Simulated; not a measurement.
# Zn2CaPb2, r2SCAN with spin-orbit coupling: a self-consistent calculation at fixed positions

Program: an electronic-structure code (development build), plane waves with its own PAW datasets. The cell is a known structure type with other elements put in, at an estimated volume. It was generated, and needn't be a real material.

## Input

Lengths are in Å, energies in eV and positions fractional. Keys for the starting density, mixing and convergence are left out.

```yaml
crystal:
  lattice:
    - [4.563412, 0.0, 0.0]
    - [-2.281706, 3.952032, 0.0]
    - [0.0, 0.0, 7.669739]
  atoms:
    - { symbol: Zn, position: [0.3333, 0.6667, 0.6307] }
    - { symbol: Zn, position: [0.6667, 0.3333, 0.3693] }
    - { symbol: Ca, position: [0.0, 0.0, 0.0] }
    - { symbol: Pb, position: [0.3333, 0.6667, 0.2571] }
    - { symbol: Pb, position: [0.6667, 0.3333, 0.7429] }
kpoints:
  mp_grid: { grid: [5, 5, 3], shift: [0.0, 0.0, 0.5] }
magnetization:
  noncollinear: true
  spin_orbit: true
scf:
  occupations: { method: fermi_dirac }
hamiltonian:
  pseudopotentials: { kind: paw_fr }
  xc: r2scan
basis:
  ecutwfc: 500
```

## Result

- Free energy: -32243.6675 eV per cell, -6448.7335 eV per atom (its zero depends on the PAW datasets)
- Energy extrapolated to zero smearing: -32243.6346 eV per cell
- Valence electrons: 62
- k-points at the start of the run: 24
- Spin: spinor wavefunctions, with every site's spin moment under 0.01 μB

Electrons near each atom are the smooth valence density's integral over a sphere (radii in Å: Zn 1.40, Ca 1.40, Pb 1.40). The spheres may overlap, only waves up to 11 Å⁻¹ are summed, and the values aren't ionic charges.

| Atom | Electrons |
|---|---|
| Zn 1 | 11.07 |
| Zn 2 | 11.07 |
| Ca 3 | 8.35 |
| Pb 4 | 12.20 |
| Pb 5 | 12.20 |

Long-wave Fourier components of the smooth valence density, as its integral over the cell times exp(-iG·r), in electrons:

| h k l | d, Å | Re | Im |
|---|---|---|---|
| 0 0 1 | 7.670 | -7.63 | 0.00 |
| 0 1 0 | 3.952 | -12.4 | 0.00 |
| 1 0 0 | 3.952 | -12.4 | 0.00 |
| 1 -1 0 | 3.952 | -12.4 | 0.00 |
| 0 0 2 | 3.835 | -13.4 | 0.00 |
| 0 1 1 | 3.513 | 16.3 | 0.00 |
| 0 1 -1 | 3.513 | 9.23 | 0.00 |
| 1 0 1 | 3.513 | 9.23 | 0.00 |
| 1 0 -1 | 3.513 | 16.3 | 0.00 |
| 1 -1 1 | 3.513 | 16.3 | 0.00 |
| 1 -1 -1 | 3.513 | 9.24 | 0.00 |
| 0 1 2 | 2.752 | 25.4 | 0.00 |
| 0 1 -2 | 2.752 | -0.28 | 0.00 |
| 1 0 2 | 2.752 | -0.28 | 0.00 |

This state isn't known to be the ground state.
